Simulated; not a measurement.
# S8Ag2Cd4Sb2, r2SCAN: a self-consistent calculation at fixed positions

Program: an electronic-structure code (development build), plane waves with its own PAW datasets. The cell is a crystal's, with a point defect. It was generated, and needn't be a real material.

## Input

Lengths are in Å, energies in eV and positions fractional. Keys for the starting density, mixing and convergence are left out.

```yaml
crystal:
  lattice:
    - [8.147468, -0.123574, 0.061088]
    - [-0.105354, 6.982345, 0.063326]
    - [0.049544, 0.060242, 6.648926]
  atoms:
    - { symbol: S, position: [0.025903, 0.314265, 0.548725] }
    - { symbol: Ag, position: [0.542046, 0.685064, 0.011973] }
    - { symbol: Cd, position: [0.247371, 0.8099, 0.525349] }
    - { symbol: Cd, position: [0.267795, 0.208485, 0.025912] }
    - { symbol: Cd, position: [0.737656, 0.833626, 0.497947] }
    - { symbol: Cd, position: [0.765183, 0.197484, 0.958983] }
    - { symbol: Sb, position: [0.507674, 0.326768, 0.485107] }
    - { symbol: Sb, position: [0.027041, 0.650654, 0.97474] }
    - { symbol: S, position: [0.291519, 0.2052, 0.439429] }
    - { symbol: S, position: [0.2334, 0.805159, 0.86623] }
    - { symbol: S, position: [0.737438, 0.134868, 0.405332] }
    - { symbol: Ag, position: [0.77437, 0.872975, 0.926916] }
    - { symbol: S, position: [0.981616, 0.641815, 0.367927] }
    - { symbol: S, position: [0.488483, 0.307498, 0.854161] }
    - { symbol: S, position: [0.505541, 0.679693, 0.408534] }
    - { symbol: S, position: [0.961409, 0.354381, 0.862188] }
kpoints:
  mp_grid: { grid: [3, 3, 3], shift: [0.0, 0.0, 0.5] }
magnetization:
  spin_polarized: false
scf:
  occupations: { method: gaussian, width: 0.2469 }
  lower_state_search: "off"
hamiltonian:
  pseudopotentials: { kind: paw }
  xc: r2scan
basis:
  ecutwfc: 500
```

## Result

- Free energy: -68514.8057 eV per cell, -4282.1754 eV per atom (its zero depends on the PAW datasets)
- Energy extrapolated to zero smearing: -68514.6837 eV per cell
- Valence electrons: 196
- k-points at the start of the run: 14
- Spin: not polarised

Electrons near each atom are the smooth valence density's integral over a sphere (radii in Å: S 1.32, Ag 1.40, Cd 1.40, Sb 1.40). The spheres may overlap, only waves up to 11 Å⁻¹ are summed, and the values aren't ionic charges.

| Atom | Electrons |
|---|---|
| S 1 | 5.28 |
| Ag 2 | 18.07 |
| Cd 3 | 18.83 |
| Cd 4 | 18.77 |
| Cd 5 | 19.10 |
| Cd 6 | 19.36 |
| Sb 7 | 13.70 |
| Sb 8 | 13.59 |
| S 9 | 5.85 |
| S 10 | 5.74 |
| S 11 | 5.53 |
| Ag 12 | 18.49 |
| S 13 | 5.25 |
| S 14 | 5.56 |
| S 15 | 5.55 |
| S 16 | 6.00 |

Long-wave Fourier components of the smooth valence density, as its integral over the cell times exp(-iG·r), in electrons:

| h k l | d, Å | Re | Im |
|---|---|---|---|
| 1 0 0 | 8.144 | -12.3 | 16.5 |
| 0 1 0 | 6.979 | 12.2 | 16.6 |
| 0 0 1 | 6.647 | 20.3 | 13.5 |
| 1 -1 0 | 5.381 | 11.7 | 8.68 |
| 1 1 0 | 5.221 | -7.82 | 18.8 |
| 1 0 1 | 5.189 | 3.09 | 21.0 |
| 1 0 -1 | 5.111 | 15.3 | 6.39 |
| 0 1 1 | 4.859 | -4.79 | -8.89 |
| 0 1 -1 | 4.770 | -0.67 | -18.3 |
| 1 -1 -1 | 4.191 | 10.3 | 21.7 |
| 1 -1 1 | 4.174 | 4.05 | 5.35 |
| 1 1 1 | 4.154 | -15.6 | 4.20 |
| 2 0 0 | 4.072 | -35.0 | -1.87 |
| 1 1 -1 | 4.060 | -6.64 | -9.01 |

This state isn't known to be the ground state.
